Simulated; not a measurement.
# F18Pt3O6, a composed functional: a self-consistent calculation at fixed positions

Program: an electronic-structure code (development build), plane waves with its own PAW datasets. The cell is a slab in vacuum. It was generated, and needn't be a real material.

## Input

Lengths are in Å, energies in eV and positions fractional. Keys for the starting density, mixing and convergence are left out.

```yaml
crystal:
  lattice:
    - [4.964248, 0.0, 0.0]
    - [1.09292, -4.765504, 0.0]
    - [0.0, 0.0, 30.99857326]
  atoms:
    - { symbol: F, position: [0.332361, 0.676175, 0.33539191] }
    - { symbol: F, position: [0.60288, 0.591146, 0.4956522] }
    - { symbol: F, position: [0.852896, 0.546984, 0.65434806] }
    - { symbol: F, position: [0.848549, 0.299853, 0.30897483] }
    - { symbol: F, position: [0.091525, 0.23785, 0.46768952] }
    - { symbol: F, position: [0.340259, 0.1619, 0.62702202] }
    - { symbol: F, position: [0.212262, 0.171521, 0.37222691] }
    - { symbol: F, position: [0.4669, 0.095287, 0.53079675] }
    - { symbol: F, position: [0.703488, 0.070726, 0.68650789] }
    - { symbol: F, position: [0.987459, 0.767466, 0.27420617] }
    - { symbol: F, position: [0.244506, 0.741893, 0.43451933] }
    - { symbol: F, position: [0.472184, 0.663751, 0.59149071] }
    - { symbol: Pt, position: [0.106712, 0.954958, 0.32156049] }
    - { symbol: Pt, position: [0.351397, 0.923931, 0.48218437] }
    - { symbol: Pt, position: [0.601882, 0.855055, 0.63987857] }
    - { symbol: O, position: [0.82377, 0.487618, 0.41019757] }
    - { symbol: O, position: [0.06594, 0.420504, 0.56592175] }
    - { symbol: O, position: [0.320289, 0.376409, 0.72579383] }
    - { symbol: O, position: [0.650788, 0.382567, 0.39704914] }
    - { symbol: O, position: [0.88835, 0.331144, 0.55620275] }
    - { symbol: O, position: [0.149823, 0.273073, 0.71120483] }
    - { symbol: F, position: [0.836106, 0.873384, 0.35755172] }
    - { symbol: F, position: [0.086459, 0.802519, 0.51778376] }
    - { symbol: F, position: [0.340175, 0.755704, 0.67630146] }
    - { symbol: F, position: [0.358078, 0.083391, 0.2859285] }
    - { symbol: F, position: [0.629863, 0.014323, 0.44226397] }
    - { symbol: F, position: [0.877762, 0.965651, 0.59963587] }
kpoints:
  mp_grid: { grid: [4, 4, 1], shift: [0.0, 0.0, 0.0] }
magnetization:
  spin_polarized: false
scf:
  occupations: { method: methfessel_paxton, width: 0.1134 }
  lower_state_search: "off"
hamiltonian:
  pseudopotentials: { kind: paw }
  xc: { exchange: rpbe, correlation: vwn5 }
efield:
  axis: 3
  dipole_correction: true
  amplitude: 0.297
basis:
  ecutwfc: 420
```

## Result

- Free energy: -56063.0454 eV per cell, -2076.4091 eV per atom (its zero depends on the PAW datasets)
- Energy extrapolated to zero smearing: -56063.0430 eV per cell
- Valence electrons: 216
- k-points at the start of the run: 10
- Spin: not polarised

Electrons near each atom are the smooth valence density's integral over a sphere (radii in Å: F 0.96, Pt 1.40, O 0.95). The spheres may overlap, only waves up to 11 Å⁻¹ are summed, and the values aren't ionic charges.

| Atom | Electrons |
|---|---|
| F 1 | 6.98 |
| F 2 | 6.72 |
| F 3 | 6.78 |
| F 4 | 6.67 |
| F 5 | 6.74 |
| F 6 | 6.77 |
| F 7 | 6.64 |
| F 8 | 6.71 |
| F 9 | 6.69 |
| F 10 | 6.65 |
| F 11 | 6.72 |
| F 12 | 6.66 |
| Pt 13 | 18.60 |
| Pt 14 | 17.99 |
| Pt 15 | 18.08 |
| O 16 | 5.92 |
| O 17 | 6.13 |
| O 18 | 5.95 |
| O 19 | 5.92 |
| O 20 | 6.13 |
| O 21 | 5.95 |
| F 22 | 6.71 |
| F 23 | 6.68 |
| F 24 | 6.71 |
| F 25 | 6.68 |
| F 26 | 6.64 |
| F 27 | 6.64 |

Long-wave Fourier components of the smooth valence density, as its integral over the cell times exp(-iG·r), in electrons:

| h k l | d, Å | Re | Im |
|---|---|---|---|
| 0 0 1 | 30.999 | -145 | -5.15 |
| 0 0 2 | 15.499 | 11.4 | -0.02 |
| 0 0 3 | 10.333 | 49.3 | 7.83 |
| 0 0 4 | 7.750 | -11.6 | -3.02 |
| 0 0 5 | 6.200 | -38.0 | -13.9 |
| 0 0 6 | 5.166 | 35.3 | 25.1 |
| 1 0 0 | 4.839 | -3.64 | -18.2 |
| 1 0 1 | 4.781 | -2.38 | -14.9 |
| 1 0 -1 | 4.781 | 19.4 | 34.4 |
| 0 1 0 | 4.766 | 38.0 | 16.0 |
| 0 1 1 | 4.710 | -22.1 | -25.8 |
| 0 1 -1 | 4.710 | -27.5 | -1.29 |
| 1 0 2 | 4.619 | 0.66 | 20.6 |
| 1 0 -2 | 4.619 | -29.2 | -19.8 |

This state isn't known to be the ground state.
